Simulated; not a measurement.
# Dy2O2Tl2, a composed functional: a self-consistent calculation at fixed positions

Program: an electronic-structure code (development build), plane waves with its own PAW datasets. The cell is a known structure type with other elements put in, at an estimated volume. It was generated, and needn't be a real material.

## Input

Lengths are in Å, energies in eV and positions fractional. Keys for the starting density, mixing and convergence are left out.

```yaml
crystal:
  lattice:
    - [3.600398, 0.0, 0.0]
    - [0.0, 3.600398, 0.0]
    - [0.0, 0.0, 8.282809]
  atoms:
    - { symbol: Dy, position: [0.0, 0.5, 0.12], spin: 5.0 }
    - { symbol: Dy, position: [0.5, 0.0, 0.88], spin: -5.0 }
    - { symbol: O, position: [0.0, 0.0, 0.0], spin: 0.0 }
    - { symbol: O, position: [0.5, 0.5, 0.0], spin: 0.0 }
    - { symbol: Tl, position: [0.0, 0.5, 0.675], spin: 0.0 }
    - { symbol: Tl, position: [0.5, 0.0, 0.325], spin: 0.0 }
kpoints:
  mp_grid: { grid: [3, 3, 1], shift: [0, 0, 0] }
magnetization:
  spin_polarized: true
scf:
  occupations: { method: fermi_dirac }
hamiltonian:
  pseudopotentials: { kind: paw }
  xc: { preset: r2scan0, exx: 0.132 }
basis:
  ecutwfc: 500
```

## Result

The hybrid ran on the mesh above. Its free energy and density were then corrected to a 5×5×2 mesh, by adding the change that an r2SCAN run showed between the two meshes.

- Free energy: -45288.4311 eV per cell, -7548.0719 eV per atom (its zero depends on the PAW datasets)
- Valence electrons: 78
- Spin: collinear
- Total spin moment of the cell: about 0.2 μB

Electrons near each atom are the smooth valence density's integral over a sphere (radii in Å: Dy 1.40, O 0.95, Tl 1.40). The spheres may overlap, only waves up to 11 Å⁻¹ are summed, and the values aren't ionic charges. The spin moments are the program's own, from other spheres that don't overlap.

| Atom | Electrons | Spin moment, μB |
|---|---|---|
| Dy 1 | 18.52 | 4.87 |
| Dy 2 | 18.52 | -4.84 |
| O 3 | 6.03 | 0.00 |
| O 4 | 6.03 | 0.00 |
| Tl 5 | 11.38 | 0.01 |
| Tl 6 | 11.38 | 0.04 |

Long-wave Fourier components of the smooth valence density, as its integral over the cell times exp(-iG·r), in electrons:

| h k l | d, Å | Re | Im |
|---|---|---|---|
| 0 0 1 | 8.283 | 27.7 | 0.00 |
| 0 0 2 | 4.141 | 1.56 | 0.00 |
| 0 1 1 | 3.302 | 0.00 | 4.81 |
| 0 1 -1 | 3.302 | 0.00 | -4.81 |
| 1 0 1 | 3.302 | 0.00 | -4.81 |
| 1 0 -1 | 3.302 | 0.00 | 4.81 |
| 0 0 3 | 2.761 | 6.10 | 0.00 |
| 0 1 2 | 2.717 | 0.00 | 33.1 |
| 0 1 -2 | 2.717 | 0.00 | -33.1 |
| 1 0 2 | 2.717 | 0.00 | -33.1 |
| 1 0 -2 | 2.717 | 0.00 | 33.1 |
| 1 1 0 | 2.546 | -25.1 | 0.00 |
| 1 -1 0 | 2.546 | -25.1 | 0.00 |
| 1 1 1 | 2.433 | -2.96 | 0.00 |

This state isn't known to be the ground state. A hybrid can settle in a wrong state on a partly filled d or f shell, so these values are doubtful.
